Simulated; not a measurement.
# Sn, a composed functional: a self-consistent calculation at fixed positions

Program: an electronic-structure code (development build), plane waves with its own PAW datasets. The system is an isolated atom, molecule or cluster in a periodic box.

## Input

Lengths are in Å, energies in eV and positions fractional. Keys for the starting density, mixing and convergence are left out.

```yaml
crystal:
  lattice:
    - [7.47667, 0.0, 0.0]
    - [0.0, 7.47667, 0.0]
    - [0.0, 0.0, 7.47667]
  atoms:
    - { symbol: Sn, position: [0.5, 0.5, 0.5], spin: 2.0 }
kpoints:
  mp_grid: { grid: [1, 1, 1], shift: [0.0, 0.0, 0.0] }
magnetization:
  spin_polarized: true
scf:
  occupations: { method: gaussian, width: 0.1414 }
hamiltonian:
  pseudopotentials: { kind: paw }
  xc:
    exchange: { pbe: { weight: 1.0, kappa: 1.132, mu: 0.2477 } }
    correlation: pbesol
basis:
  ecutwfc: 420
```

## Result

- Free energy: -6060.6972 eV per cell, -6060.6972 eV per atom (its zero depends on the PAW datasets)
- Energy extrapolated to zero smearing: -6060.6427 eV per cell
- Valence electrons: 14
- k-points at the start of the run: 1
- Spin: collinear
- Total spin moment of the cell: about 2.0 μB

Electrons near each atom are the smooth valence density's integral over a sphere (radii in Å: Sn 1.40). The spheres may overlap, only waves up to 11 Å⁻¹ are summed, and the values aren't ionic charges. The spin moments are the program's own, from other spheres that don't overlap.

| Atom | Electrons | Spin moment, μB |
|---|---|---|
| Sn 1 | 11.98 | 1.97 |

Long-wave Fourier components of the smooth valence density, as its integral over the cell times exp(-iG·r), in electrons:

| h k l | d, Å | Re | Im |
|---|---|---|---|
| 0 0 1 | 7.477 | -12.5 | 0.00 |
| 0 1 0 | 7.477 | -12.5 | 0.00 |
| 1 0 0 | 7.477 | -12.5 | 0.00 |
| 0 1 1 | 5.287 | 11.3 | 0.00 |
| 0 1 -1 | 5.287 | 11.3 | 0.00 |
| 1 0 1 | 5.287 | 11.3 | 0.00 |
| 1 0 -1 | 5.287 | 11.3 | 0.00 |
| 1 1 0 | 5.287 | 11.3 | 0.00 |
| 1 -1 0 | 5.287 | 11.3 | 0.00 |
| 1 1 1 | 4.317 | -10.4 | 0.00 |
| 1 1 -1 | 4.317 | -10.4 | 0.00 |
| 1 -1 1 | 4.317 | -10.4 | 0.00 |
| 1 -1 -1 | 4.317 | -10.4 | 0.00 |
| 0 0 2 | 3.738 | 9.53 | 0.00 |

This state isn't known to be the ground state.
